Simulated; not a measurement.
# ReF6K, revPBE with spin-orbit coupling: a self-consistent calculation at fixed positions

Program: an electronic-structure code (development build), plane waves with its own PAW datasets. The cell is a crystal's, with a point defect. It was generated, and needn't be a real material.

## Input

Lengths are in Å, energies in eV and positions fractional. Keys for the starting density, mixing and convergence are left out.

```yaml
crystal:
  lattice:
    - [3.981289, 2.31691, 2.689861]
    - [-3.758724, 2.13903, 2.516402]
    - [-0.042766, -4.509596, 2.647968]
  atoms:
    - { symbol: Re, position: [0.157295, 0.917078, 0.282871], spin: 2, spin_axis: [-0.00818, -0.8623, 0.50633] }
    - { symbol: F, position: [0.293823, 0.174019, 0.900932] }
    - { symbol: F, position: [0.902153, 0.307791, 0.217103] }
    - { symbol: F, position: [0.838617, 0.063554, 0.760829] }
    - { symbol: F, position: [0.709014, 0.843542, 0.059011] }
    - { symbol: F, position: [0.108971, 0.70222, 0.789639] }
    - { symbol: F, position: [0.01901, 0.02496, 0.007422] }
    - { symbol: K, position: [0.504925, 0.496952, 0.502413] }
kpoints:
  mp_grid: { grid: [4, 4, 4], shift: [0.5, 0.0, 0.0] }
magnetization:
  noncollinear: true
  spin_orbit: true
scf:
  occupations: { method: fermi_dirac }
hamiltonian:
  pseudopotentials: { kind: paw_fr }
  xc: revpbe
total_charge: 1
basis:
  ecutwfc: 420
```

## Result

- Free energy: -17287.9511 eV per cell, -2160.9939 eV per atom (its zero depends on the PAW datasets)
- Energy extrapolated to zero smearing: -17287.8813 eV per cell
- Valence electrons: 65
- k-points at the start of the run: 64
- Spin: spinor wavefunctions
- Total spin moment of the cell: about (-0.2, -0.3, 1.2) μB

Electrons near each atom are the smooth valence density's integral over a sphere (radii in Å: Re 1.40, F 0.96, K 1.40). The spheres may overlap, only waves up to 11 Å⁻¹ are summed, and the values aren't ionic charges. The spin moments are the program's own, under a smooth weight round each atom that overlaps its neighbours', so an atom can show some of a neighbour's spin and they needn't add up to the total.

| Atom | Electrons | Spin moment (x, y, z), μB |
|---|---|---|
| Re 1 | 13.35 | -1.22, 0.47, 1.89 |
| F 2 | 6.50 | 0.30, -0.13, -0.35 |
| F 3 | 6.50 | 0.17, -0.09, -0.20 |
| F 4 | 6.51 | 0.51, -0.39, -0.34 |
| F 5 | 6.51 | 0.23, -0.13, -0.23 |
| F 6 | 6.50 | 0.20, -0.10, -0.24 |
| F 7 | 6.87 | 0.27, -0.20, -0.16 |
| K 8 | 7.77 | -0.01, 0.00, 0.02 |

Long-wave Fourier components of the smooth valence density, as its integral over the cell times exp(-iG·r), in electrons:

| h k l | d, Å | Re | Im |
|---|---|---|---|
| 1 0 0 | 5.242 | 15.9 | -4.98 |
| 0 0 1 | 5.148 | 11.7 | -3.62 |
| 0 1 0 | 4.928 | 17.0 | 1.77 |
| 1 0 -1 | 3.961 | 10.9 | 4.94 |
| 1 -1 0 | 3.864 | 11.7 | -3.57 |
| 0 1 -1 | 3.805 | 14.0 | 1.19 |
| 1 0 1 | 3.440 | 9.47 | -1.46 |
| 1 1 0 | 3.368 | 15.8 | -1.87 |
| 0 1 1 | 3.356 | 14.5 | -3.22 |
| 1 -1 -1 | 3.098 | 8.35 | 1.97 |
| 1 -1 1 | 3.082 | 0.76 | 4.12 |
| 1 1 -1 | 3.077 | 5.93 | 4.07 |
| 2 0 0 | 2.621 | -1.80 | -3.54 |
| 1 1 1 | 2.616 | -22.4 | -2.47 |

This state isn't known to be the ground state.
